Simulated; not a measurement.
# Ag2O4Fe2, r2SCAN: a self-consistent calculation at fixed positions

Program: an electronic-structure code (development build), plane waves with its own PAW datasets. The cell matches entry 4331398 of the Crystallography Open Database, at 1.033 times its volume per atom.

## Input

Lengths are in Å, energies in eV and positions fractional. Keys for the starting density, mixing and convergence are left out.

```yaml
crystal:
  lattice:
    - [3.07182581, 1.7735142, 12.52679466]
    - [-1.5359129, 0.8867571, 6.26339733]
    - [0.0, -1.77352431, 6.26339733]
  atoms:
    - { symbol: Ag, position: [0.0, 0.0, 0.0] }
    - { symbol: Ag, position: [0.5, 0.0, 0.0] }
    - { symbol: O, position: [0.0556, 0.1112, 0.1112] }
    - { symbol: O, position: [0.5556, 0.1112, 0.1112] }
    - { symbol: O, position: [0.4444, 0.8888, 0.8888] }
    - { symbol: O, position: [0.9444, 0.8888, 0.8888] }
    - { symbol: Fe, position: [0.25, 0.5, 0.5] }
    - { symbol: Fe, position: [0.75, 0.5, 0.5] }
kpoints:
  mp_grid: { grid: [4, 7, 7], shift: [0.0, 0.5, 0.5] }
magnetization:
  spin_polarized: true
scf:
  occupations: { method: fermi_dirac }
hamiltonian:
  pseudopotentials: { kind: paw }
  xc: r2scan
basis:
  ecutwfc: 500
```

## Result

- Free energy: -26452.4458 eV per cell, -3306.5557 eV per atom (its zero depends on the PAW datasets)
- Energy extrapolated to zero smearing: -26452.4439 eV per cell
- Valence electrons: 94
- k-points at the start of the run: 99 (the crystal's symmetry wasn't imposed)
- Spin: collinear
- Total spin moment of the cell: about 0.0 μB

Electrons near each atom are the smooth valence density's integral over a sphere (radii in Å: Ag 1.40, O 0.95, Fe 1.40). The spheres may overlap, only waves up to 11 Å⁻¹ are summed, and the values aren't ionic charges. The spin moments are the program's own, from other spheres that don't overlap.

| Atom | Electrons | Spin moment, μB |
|---|---|---|
| Ag 1 | 18.09 | 0.00 |
| Ag 2 | 18.09 | 0.00 |
| O 3 | 5.72 | -0.10 |
| O 4 | 5.72 | 0.10 |
| O 5 | 5.72 | -0.10 |
| O 6 | 5.72 | 0.10 |
| Fe 7 | 15.57 | -3.92 |
| Fe 8 | 15.57 | 3.92 |

Long-wave Fourier components of the smooth valence density, as its integral over the cell times exp(-iG·r), in electrons:

| h k l | d, Å | Re | Im |
|---|---|---|---|
| 2 1 1 | 6.263 | -6.03 | 0.00 |
| 4 2 2 | 3.132 | 39.8 | 0.00 |
| 0 0 1 | 2.634 | 14.6 | 0.00 |
| 2 0 0 | 2.634 | 14.6 | 0.00 |
| 0 1 0 | 2.634 | 14.6 | 0.00 |
| 2 1 0 | 2.560 | 45.1 | 0.00 |
| 0 1 1 | 2.560 | 45.1 | 0.00 |
| 2 0 1 | 2.560 | 45.1 | 0.00 |
| 2 1 2 | 2.315 | 25.4 | 0.00 |
| 4 1 1 | 2.315 | 25.4 | 0.00 |
| 2 2 1 | 2.315 | 25.4 | 0.00 |
| 4 2 1 | 2.171 | -11.9 | 0.00 |
| 2 2 2 | 2.171 | -11.9 | 0.00 |
| 4 1 2 | 2.171 | -11.9 | 0.00 |

This state isn't known to be the ground state.
